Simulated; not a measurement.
# NiPt2Cr, a composed functional: a self-consistent calculation at fixed positions

Program: an electronic-structure code (development build), plane waves with its own PAW datasets. The cell is a known structure type with other elements put in, then strained and with its atoms displaced. It was generated, and needn't be a real material.

## Input

Lengths are in Å, energies in eV and positions fractional. Keys for the starting density, mixing and convergence are left out.

```yaml
crystal:
  lattice:
    - [3.934464, -0.009433, 0.101474]
    - [-0.009433, 3.803944, -0.01341]
    - [0.099535, -0.013154, 3.891947]
  atoms:
    - { symbol: Ni, position: [0.53884, 0.48889, 0.01006] }
    - { symbol: Pt, position: [0.023332, 0.50036, 0.505415] }
    - { symbol: Pt, position: [0.480159, 0.996677, 0.497301] }
    - { symbol: Cr, position: [0.022084, 0.008718, 0.974106] }
kpoints:
  mp_grid: { grid: [5, 5, 5], shift: [0.5, 0.0, 0.0] }
magnetization:
  spin_polarized: false
scf:
  occupations: { method: fermi_dirac }
  lower_state_search: "off"
hamiltonian:
  pseudopotentials: { kind: paw }
  xc: { exchange: r2scan, correlation: pbe }
basis:
  ecutwfc: 500
```

## Result

- Free energy: -34295.9206 eV per cell, -8573.9802 eV per atom (its zero depends on the PAW datasets)
- Energy extrapolated to zero smearing: -34295.7889 eV per cell
- Valence electrons: 68
- k-points at the start of the run: 63
- Spin: not polarised

Electrons near each atom are the smooth valence density's integral over a sphere (radii in Å: Ni 1.38, Pt 1.40, Cr 1.40). The spheres may overlap, only waves up to 11 Å⁻¹ are summed, and the values aren't ionic charges.

| Atom | Electrons |
|---|---|
| Ni 1 | 17.60 |
| Pt 2 | 17.12 |
| Pt 3 | 17.12 |
| Cr 4 | 13.30 |

Long-wave Fourier components of the smooth valence density, as its integral over the cell times exp(-iG·r), in electrons:

| h k l | d, Å | Re | Im |
|---|---|---|---|
| 1 0 0 | 3.931 | -4.02 | -1.43 |
| 0 0 1 | 3.888 | -0.64 | 1.04 |
| 0 1 0 | 3.804 | -4.31 | -1.34 |
| 1 0 1 | 2.838 | -3.60 | 7.56 |
| 1 -1 0 | 2.740 | 1.39 | -4.38 |
| 0 1 -1 | 2.728 | -4.36 | -3.35 |
| 1 1 0 | 2.727 | 1.78 | -3.93 |
| 0 1 1 | 2.710 | -4.31 | 0.13 |
| 1 0 -1 | 2.696 | -4.45 | 1.90 |
| 1 -1 1 | 2.284 | 33.8 | -4.13 |
| 1 1 1 | 2.266 | 33.9 | -3.10 |
| 1 1 -1 | 2.201 | 32.8 | -3.67 |
| 1 -1 -1 | 2.198 | 32.7 | -4.73 |
| 2 0 0 | 1.965 | 27.2 | -6.86 |

This state isn't known to be the ground state.
